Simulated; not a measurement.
# Au2Hf, HSE06 with spin-orbit coupling: a self-consistent calculation at fixed positions

Program: an electronic-structure code (development build), plane waves with its own PAW datasets. The cell is a known structure type with other elements put in, then strained and with its atoms displaced. It was generated, and needn't be a real material.

## Input

Lengths are in Å, energies in eV and positions fractional. Keys for the starting density, mixing and convergence are left out.

```yaml
crystal:
  lattice:
    - [4.632581, -0.109629, 0.102169]
    - [-2.411231, 4.210332, -0.145948]
    - [0.066809, -0.071628, 3.114661]
  atoms:
    - { symbol: Au, position: [0.329293, 0.676216, 0.53507] }
    - { symbol: Au, position: [0.668702, 0.319754, 0.508546] }
    - { symbol: Hf, position: [0.997274, 0.943879, 0.012052] }
kpoints:
  mp_grid: { grid: [3, 3, 4], shift: [0, 0, 0] }
magnetization:
  noncollinear: true
  spin_orbit: true
scf:
  occupations: { method: cold, width: 0.1726 }
hamiltonian:
  pseudopotentials: { kind: paw_fr }
  xc: hse06
basis:
  ecutwfc: 420
```

## Result

The hybrid ran on the mesh above. Its free energy and density were then corrected to a 5×4×6 mesh, by adding the change that a PBE run showed between the two meshes.

- Free energy: -42055.9347 eV per cell, -14018.6449 eV per atom (its zero depends on the PAW datasets)
- Valence electrons: 64
- k-points at the start of the run: 19
- Spin: spinor wavefunctions, with every site's spin moment under 0.01 μB

Electrons near each atom are the smooth valence density's integral over a sphere (radii in Å: Au 1.40, Hf 1.40). The spheres may overlap, only waves up to 11 Å⁻¹ are summed, and the values aren't ionic charges.

| Atom | Electrons |
|---|---|
| Au 1 | 17.99 |
| Au 2 | 17.97 |
| Hf 3 | 23.68 |

Long-wave Fourier components of the smooth valence density, as its integral over the cell times exp(-iG·r), in electrons:

| h k l | d, Å | Re | Im |
|---|---|---|---|
| 0 1 0 | 4.149 | 6.49 | 6.95 |
| 1 -1 0 | 4.120 | 2.48 | -6.67 |
| 1 0 0 | 3.965 | 6.30 | 0.26 |
| 0 0 1 | 3.110 | -6.34 | 1.98 |
| 1 -1 1 | 2.556 | 24.0 | -7.56 |
| 0 1 -1 | 2.543 | 23.8 | 7.83 |
| 1 0 1 | 2.465 | 25.3 | -2.25 |
| 0 1 1 | 2.437 | 20.8 | 3.18 |
| 1 0 -1 | 2.430 | 22.2 | 2.44 |
| 1 -2 0 | 2.422 | 29.6 | -9.68 |
| 1 -1 -1 | 2.414 | 25.9 | -2.18 |
| 1 1 0 | 2.328 | 30.8 | 5.47 |
| 2 -1 0 | 2.313 | 30.7 | -4.41 |
| 0 2 0 | 2.075 | 0.38 | 8.05 |

This state isn't known to be the ground state.
